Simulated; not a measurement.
# Pt6C2, PBE: a self-consistent calculation at fixed positions

Program: an electronic-structure code (development build), plane waves with its own PAW datasets. The cell is a known structure type with other elements put in, then strained and with its atoms displaced. It was generated, and needn't be a real material.

## Input

Lengths are in Å, energies in eV and positions fractional. Keys for the starting density, mixing and convergence are left out.

```yaml
crystal:
  lattice:
    - [5.073027, -0.032637, 0.066185]
    - [-2.564778, 4.276966, -0.146121]
    - [-2.483331, 1.313082, 4.800774]
  atoms:
    - { symbol: Pt, position: [0.596931, 0.7688, 0.741257] }
    - { symbol: Pt, position: [0.248774, 0.086451, 0.751248] }
    - { symbol: Pt, position: [0.932367, 0.419816, 0.75877] }
    - { symbol: Pt, position: [0.395995, 0.229541, 0.261514] }
    - { symbol: Pt, position: [0.778491, 0.898661, 0.277923] }
    - { symbol: Pt, position: [0.056429, 0.58478, 0.24073] }
    - { symbol: C, position: [0.996151, 0.010869, 0.990533] }
    - { symbol: C, position: [0.485624, 0.487256, 0.507104] }
kpoints:
  mp_grid: { grid: [4, 4, 4], shift: [0.5, 0.0, 0.0] }
magnetization:
  spin_polarized: false
scf:
  occupations: { method: fermi_dirac }
  lower_state_search: "off"
hamiltonian:
  pseudopotentials: { kind: paw }
  xc: pbe
basis:
  ecutwfc: 420
```

## Result

- Free energy: -75635.9152 eV per cell, -9454.4894 eV per atom (its zero depends on the PAW datasets)
- Energy extrapolated to zero smearing: -75635.8412 eV per cell
- Valence electrons: 116
- k-points at the start of the run: 32
- Spin: not polarised

Electrons near each atom are the smooth valence density's integral over a sphere (radii in Å: Pt 1.40, C 1.06). The spheres may overlap, only waves up to 11 Å⁻¹ are summed, and the values aren't ionic charges.

| Atom | Electrons |
|---|---|
| Pt 1 | 17.36 |
| Pt 2 | 17.31 |
| Pt 3 | 17.19 |
| Pt 4 | 17.36 |
| Pt 5 | 17.26 |
| Pt 6 | 17.14 |
| C 7 | 4.37 |
| C 8 | 4.18 |

Long-wave Fourier components of the smooth valence density, as its integral over the cell times exp(-iG·r), in electrons:

| h k l | d, Å | Re | Im |
|---|---|---|---|
| 0 0 1 | 4.865 | -2.64 | 0.55 |
| 1 0 0 | 4.149 | 5.77 | 0.00 |
| 0 1 0 | 4.144 | 2.28 | 0.98 |
| 1 -1 -1 | 4.140 | 2.37 | 1.53 |
| 1 -1 0 | 3.839 | 8.63 | -2.94 |
| 1 0 -1 | 3.734 | 7.19 | 1.01 |
| 0 1 1 | 3.597 | 3.55 | -0.53 |
| 0 1 -1 | 2.844 | 0.34 | -1.33 |
| 1 0 1 | 2.785 | 6.12 | -3.59 |
| 1 -1 -2 | 2.739 | 2.20 | 0.16 |
| 2 -1 -1 | 2.536 | -19.8 | 1.07 |
| 1 -2 -1 | 2.489 | -20.4 | -0.07 |
| 1 -1 1 | 2.485 | -6.86 | -2.77 |
| 1 1 0 | 2.464 | -27.5 | -0.01 |

This state isn't known to be the ground state.
